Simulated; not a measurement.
# O4N4Cu4, PBE +U: a self-consistent calculation at fixed positions

Program: an electronic-structure code (development build), plane waves with its own PAW datasets. The cell is a known structure type with other elements put in, at an estimated volume. It was generated, and needn't be a real material.

## Input

Lengths are in Å, energies in eV and positions fractional. Keys for the starting density, mixing and convergence are left out.

```yaml
crystal:
  lattice:
    - [3.24566297, 2.88131914, 0.0]
    - [0.0, 2.88131914, 6.89681981]
    - [3.24566297, 0.0, 6.89681981]
  atoms:
    - { symbol: O, position: [0.2777, 0.4723, 0.4723] }
    - { symbol: O, position: [0.7777, 0.9723, 0.9723] }
    - { symbol: O, position: [0.2223, 0.0277, 0.0277] }
    - { symbol: O, position: [0.7223, 0.5277, 0.5277] }
    - { symbol: "N", position: [0.41598, 0.83402, 0.83402] }
    - { symbol: "N", position: [0.91598, 0.33402, 0.33402] }
    - { symbol: "N", position: [0.08402, 0.66598, 0.66598] }
    - { symbol: "N", position: [0.58402, 0.16598, 0.16598] }
    - { symbol: Cu, position: [0.05966, 0.69034, 0.19034], spin: 1.0 }
    - { symbol: Cu, position: [0.55966, 0.19034, 0.69034], spin: 1.0 }
    - { symbol: Cu, position: [0.44034, 0.80966, 0.30966], spin: -1.0 }
    - { symbol: Cu, position: [0.94034, 0.30966, 0.80966], spin: -1.0 }
kpoints:
  mp_grid: { grid: [5, 5, 5], shift: [0.5, 0.5, 0.0] }
magnetization:
  spin_polarized: true
scf:
  occupations: { method: fermi_dirac }
hamiltonian:
  pseudopotentials: { kind: paw }
  xc: pbe
  hubbard:
    projectors: all-electron-ortho-atomic
    sites: [{ species: Cu, l: d, u_eff: 4.09 }]
basis:
  ecutwfc: 420
```

## Result

- Free energy: -30270.8449 eV per cell, -2522.5704 eV per atom (its zero depends on the PAW datasets)
- Energy extrapolated to zero smearing: -30270.7653 eV per cell
- Valence electrons: 120
- k-points at the start of the run: 63 (the crystal's symmetry wasn't imposed)
- Spin: collinear
- Total spin moment of the cell: about 0.0 μB

Electrons near each atom are the smooth valence density's integral over a sphere (radii in Å: O 0.95, N 1.02, Cu 1.40). The spheres may overlap, only waves up to 11 Å⁻¹ are summed, and the values aren't ionic charges. The spin moments are the program's own, from other spheres that don't overlap.

| Atom | Electrons | Spin moment, μB |
|---|---|---|
| O 1 | 5.99 | 0.09 |
| O 2 | 5.99 | -0.09 |
| O 3 | 5.99 | 0.09 |
| O 4 | 5.99 | -0.09 |
| N 5 | 4.28 | 1.25 |
| N 6 | 4.28 | -1.25 |
| N 7 | 4.28 | 1.25 |
| N 8 | 4.28 | -1.25 |
| Cu 9 | 21.09 | 0.00 |
| Cu 10 | 21.09 | 0.00 |
| Cu 11 | 21.09 | 0.00 |
| Cu 12 | 21.09 | 0.00 |

Long-wave Fourier components of the smooth valence density, as its integral over the cell times exp(-iG·r), in electrons:

| h k l | d, Å | Re | Im |
|---|---|---|---|
| 0 1 1 | 6.897 | 64.3 | 0.00 |
| 0 2 2 | 3.448 | 11.7 | 0.00 |
| 1 1 2 | 2.937 | 44.1 | 0.00 |
| 1 -1 0 | 2.937 | -44.1 | 0.00 |
| 1 0 -1 | 2.659 | 32.8 | 0.00 |
| 1 2 1 | 2.659 | -32.8 | 0.00 |
| 1 2 3 | 2.364 | 32.9 | 0.00 |
| 1 -2 -1 | 2.364 | -32.9 | 0.00 |
| 0 3 3 | 2.299 | -14.8 | 0.00 |
| 1 -1 -2 | 2.211 | 65.1 | 0.00 |
| 1 3 2 | 2.211 | -65.1 | 0.00 |
| 0 1 -1 | 2.155 | -25.9 | 0.00 |
| 2 1 1 | 2.155 | 25.8 | 0.00 |
| 0 0 2 | 2.057 | -26.0 | 0.00 |

This state isn't known to be the ground state.
